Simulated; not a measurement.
# Sr2Ni2O3, PBE +U: a self-consistent calculation at fixed positions

Program: an electronic-structure code (development build), plane waves with its own PAW datasets. The cell is a crystal's, with a point defect. It was generated, and needn't be a real material.

## Input

Lengths are in Å, energies in eV and positions fractional. Keys for the starting density, mixing and convergence are left out.

```yaml
crystal:
  lattice:
    - [3.566831, 0.008296, 0.007723]
    - [1.764462, -8.187924, -0.018267]
    - [-0.008443, -0.010589, -3.92877]
  atoms:
    - { symbol: Sr, position: [0.317674, 0.344168, 0.749637] }
    - { symbol: Sr, position: [0.644698, 0.65788, 0.26418] }
    - { symbol: Ni, position: [0.091441, 0.877817, 0.732944] }
    - { symbol: Ni, position: [0.899098, 0.097434, 0.203257] }
    - { symbol: O, position: [0.963855, 0.10212, 0.752044] }
    - { symbol: O, position: [0.091748, 0.894599, 0.212702] }
    - { symbol: O, position: [0.797831, 0.343533, 0.276617] }
kpoints:
  mp_grid: { grid: [5, 3, 5], shift: [0.0, 0.0, 0.5] }
magnetization:
  spin_polarized: true
scf:
  occupations: { method: fermi_dirac }
hamiltonian:
  pseudopotentials: { kind: paw }
  xc: pbe
  hubbard:
    projectors: all-electron-ortho-atomic
    sites: [{ species: Ni, l: d, u_eff: 4.07 }]
basis:
  ecutwfc: 420
```

## Result

- Free energy: -20468.1638 eV per cell, -2924.0234 eV per atom (its zero depends on the PAW datasets)
- Energy extrapolated to zero smearing: -20468.1463 eV per cell
- Valence electrons: 74
- k-points at the start of the run: 38
- Spin: collinear
- Total spin moment of the cell: about 0.5 μB

Electrons near each atom are the smooth valence density's integral over a sphere (radii in Å: Sr 1.40, Ni 1.38, O 0.95). The spheres may overlap, only waves up to 11 Å⁻¹ are summed, and the values aren't ionic charges. The spin moments are the program's own, from other spheres that don't overlap.

| Atom | Electrons | Spin moment, μB |
|---|---|---|
| Sr 1 | 8.08 | -0.01 |
| Sr 2 | 8.11 | -0.02 |
| Ni 3 | 18.06 | 0.65 |
| Ni 4 | 18.60 | -0.02 |
| O 5 | 5.72 | 0.03 |
| O 6 | 5.77 | -0.04 |
| O 7 | 5.61 | -0.01 |

Long-wave Fourier components of the smooth valence density, as its integral over the cell times exp(-iG·r), in electrons:

| h k l | d, Å | Re | Im |
|---|---|---|---|
| 0 1 0 | 8.192 | 22.9 | -2.62 |
| 0 2 0 | 4.096 | 1.35 | 5.98 |
| 0 0 1 | 3.929 | 2.58 | -4.15 |
| 0 1 1 | 3.550 | -3.11 | -0.66 |
| 0 1 -1 | 3.535 | 11.1 | -4.44 |
| 1 0 0 | 3.489 | 28.3 | 3.14 |
| 1 1 0 | 3.482 | 36.3 | -2.83 |
| 1 -1 0 | 2.993 | 16.4 | -1.39 |
| 1 2 0 | 2.980 | 28.7 | 3.30 |
| 0 2 1 | 2.843 | -18.7 | -6.46 |
| 0 2 -1 | 2.828 | 22.6 | -2.43 |
| 0 3 0 | 2.731 | -2.93 | -4.09 |
| 1 0 -1 | 2.615 | -18.8 | 0.36 |
| 1 1 -1 | 2.610 | 13.3 | 3.94 |

This state isn't known to be the ground state.
